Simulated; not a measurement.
# BeCs2Cl7, a composed functional: a self-consistent calculation at fixed positions

Program: an electronic-structure code (development build), plane waves with its own PAW datasets. The cell is a known structure type with other elements put in, then strained and with its atoms displaced. It was generated, and needn't be a real material.

## Input

Lengths are in Å, energies in eV and positions fractional. Keys for the starting density, mixing and convergence are left out.

```yaml
crystal:
  lattice:
    - [0.009021, 5.243798, 5.26262]
    - [5.244195, -0.004474, 5.276115]
    - [5.246851, 5.25995, -0.00713]
  atoms:
    - { symbol: Be, position: [0.485126, 0.495659, 0.498109] }
    - { symbol: Cs, position: [0.247449, 0.25606, 0.238623] }
    - { symbol: Cs, position: [0.73188, 0.739742, 0.785435] }
    - { symbol: Cl, position: [0.739162, 0.248753, 0.26204] }
    - { symbol: Cl, position: [0.264392, 0.71031, 0.258948] }
    - { symbol: Cl, position: [0.259606, 0.717968, 0.74804] }
    - { symbol: Cl, position: [0.732214, 0.277857, 0.750229] }
    - { symbol: Cl, position: [0.232406, 0.245127, 0.764576] }
    - { symbol: Cl, position: [0.747448, 0.728967, 0.281926] }
    - { symbol: Cl, position: [0.026706, 0.032786, 0.950333] }
kpoints:
  mp_grid: { grid: [2, 2, 2], shift: [0, 0, 0] }
magnetization:
  spin_polarized: false
scf:
  occupations: { method: fermi_dirac }
hamiltonian:
  pseudopotentials: { kind: paw }
  xc:
    exchange: pbe
    correlation: pbe
    exx: [{ coeff: 0.353, omega: 0.464 }, { coeff: 0.045 }]
total_charge: -1
basis:
  ecutwfc: 420
```

## Result

The hybrid ran on the mesh above. Its free energy and density were then corrected to a 3×3×3 mesh, by adding the change that a PBE run showed between the two meshes.

- Free energy: -19015.5218 eV per cell, -1901.5522 eV per atom (its zero depends on the PAW datasets)
- Valence electrons: 70
- k-points at the start of the run: 8
- Spin: not polarised

Electrons near each atom are the smooth valence density's integral over a sphere (radii in Å: Be 1.31, Cs 1.40, Cl 1.28). The spheres may overlap, only waves up to 11 Å⁻¹ are summed, and the values aren't ionic charges.

| Atom | Electrons |
|---|---|
| Be 1 | 1.13 |
| Cs 2 | 6.70 |
| Cs 3 | 6.70 |
| Cl 4 | 6.22 |
| Cl 5 | 6.23 |
| Cl 6 | 6.22 |
| Cl 7 | 6.23 |
| Cl 8 | 6.15 |
| Cl 9 | 6.19 |
| Cl 10 | 6.09 |

Long-wave Fourier components of the smooth valence density, as its integral over the cell times exp(-iG·r), in electrons:

| h k l | d, Å | Re | Im |
|---|---|---|---|
| 0 0 1 | 6.079 | 4.65 | 1.50 |
| 0 1 0 | 6.075 | -0.59 | -1.30 |
| 1 1 1 | 6.068 | 4.63 | -0.35 |
| 1 0 0 | 6.054 | 2.38 | -0.85 |
| 1 1 0 | 5.273 | 6.00 | -2.66 |
| 1 0 1 | 5.254 | 5.74 | -0.05 |
| 0 1 1 | 5.241 | 5.71 | -0.10 |
| 0 1 -1 | 3.729 | 4.16 | -2.84 |
| 1 2 1 | 3.719 | 4.23 | -2.83 |
| 1 0 -1 | 3.715 | 3.90 | -2.69 |
| 1 1 2 | 3.715 | 3.58 | -1.11 |
| 2 1 1 | 3.715 | 4.32 | -0.41 |
| 1 -1 0 | 3.706 | 4.55 | 1.59 |
| 1 2 0 | 3.181 | 0.74 | -2.47 |

This state isn't known to be the ground state.
